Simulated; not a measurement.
# C4O4, PBE: a self-consistent calculation at fixed positions

Program: an electronic-structure code (development build), plane waves with its own PAW datasets. The cell is strained, with displaced atoms. It was generated, and needn't be a real material.

## Input

Lengths are in Å, energies in eV and positions fractional. Keys for the starting density, mixing and convergence are left out.

```yaml
crystal:
  lattice:
    - [5.53746774, 0.00580866, -0.01732203]
    - [0.00580866, 5.55364585, -0.00271813]
    - [-0.01732203, -0.00271813, 5.55803726]
  atoms:
    - { symbol: C, position: [0.96860636, 0.96733772, 0.95323144] }
    - { symbol: C, position: [0.532301, 0.03364268, 0.46272979] }
    - { symbol: C, position: [0.45778372, 0.53710302, 0.03592712] }
    - { symbol: C, position: [0.03062327, 0.46034226, 0.53373514] }
    - { symbol: O, position: [0.06935419, 0.06760396, 0.07074006] }
    - { symbol: O, position: [0.42870678, 0.93939014, 0.56867162] }
    - { symbol: O, position: [0.5642443, 0.42469388, 0.9289956] }
    - { symbol: O, position: [0.94122005, 0.56161562, 0.4367023] }
kpoints:
  mp_grid: { grid: [3, 3, 3], shift: [0.5, 0.0, 0.0] }
magnetization:
  spin_polarized: false
scf:
  occupations: { method: fermi_dirac, width: 0.0281 }
  lower_state_search: "off"
hamiltonian:
  pseudopotentials: { kind: paw }
  xc: pbe
basis:
  ecutwfc: 420
```

## Result

- Free energy: -3258.3175 eV per cell, -407.2897 eV per atom (its zero depends on the PAW datasets)
- Energy extrapolated to zero smearing: -3258.3175 eV per cell
- Valence electrons: 40
- k-points at the start of the run: 14
- Spin: not polarised

Electrons near each atom are the smooth valence density's integral over a sphere (radii in Å: C 1.06, O 0.95). The spheres may overlap, only waves up to 11 Å⁻¹ are summed, and the values aren't ionic charges.

| Atom | Electrons |
|---|---|
| C 1 | 5.41 |
| C 2 | 5.69 |
| C 3 | 5.26 |
| C 4 | 6.06 |
| O 5 | 6.23 |
| O 6 | 6.33 |
| O 7 | 6.17 |
| O 8 | 6.47 |

Long-wave Fourier components of the smooth valence density, as its integral over the cell times exp(-iG·r), in electrons:

| h k l | d, Å | Re | Im |
|---|---|---|---|
| 0 0 1 | 5.558 | -0.25 | 0.34 |
| 0 1 0 | 5.554 | 0.20 | -0.75 |
| 1 0 0 | 5.537 | 0.19 | -0.74 |
| 1 0 -1 | 3.935 | -0.10 | 4.66 |
| 0 1 -1 | 3.930 | 0.08 | -4.66 |
| 0 1 1 | 3.927 | 0.17 | -4.61 |
| 1 1 0 | 3.925 | -0.18 | -4.61 |
| 1 -1 0 | 3.917 | -0.56 | -4.87 |
| 1 0 1 | 3.911 | -0.53 | -4.74 |
| 1 1 -1 | 3.214 | 22.6 | -0.87 |
| 1 -1 -1 | 3.208 | 22.0 | 0.91 |
| 1 1 1 | 3.199 | 22.2 | 1.45 |
| 1 -1 1 | 3.196 | 22.8 | -0.84 |
| 0 0 2 | 2.779 | 17.8 | 0.13 |

This state isn't known to be the ground state.
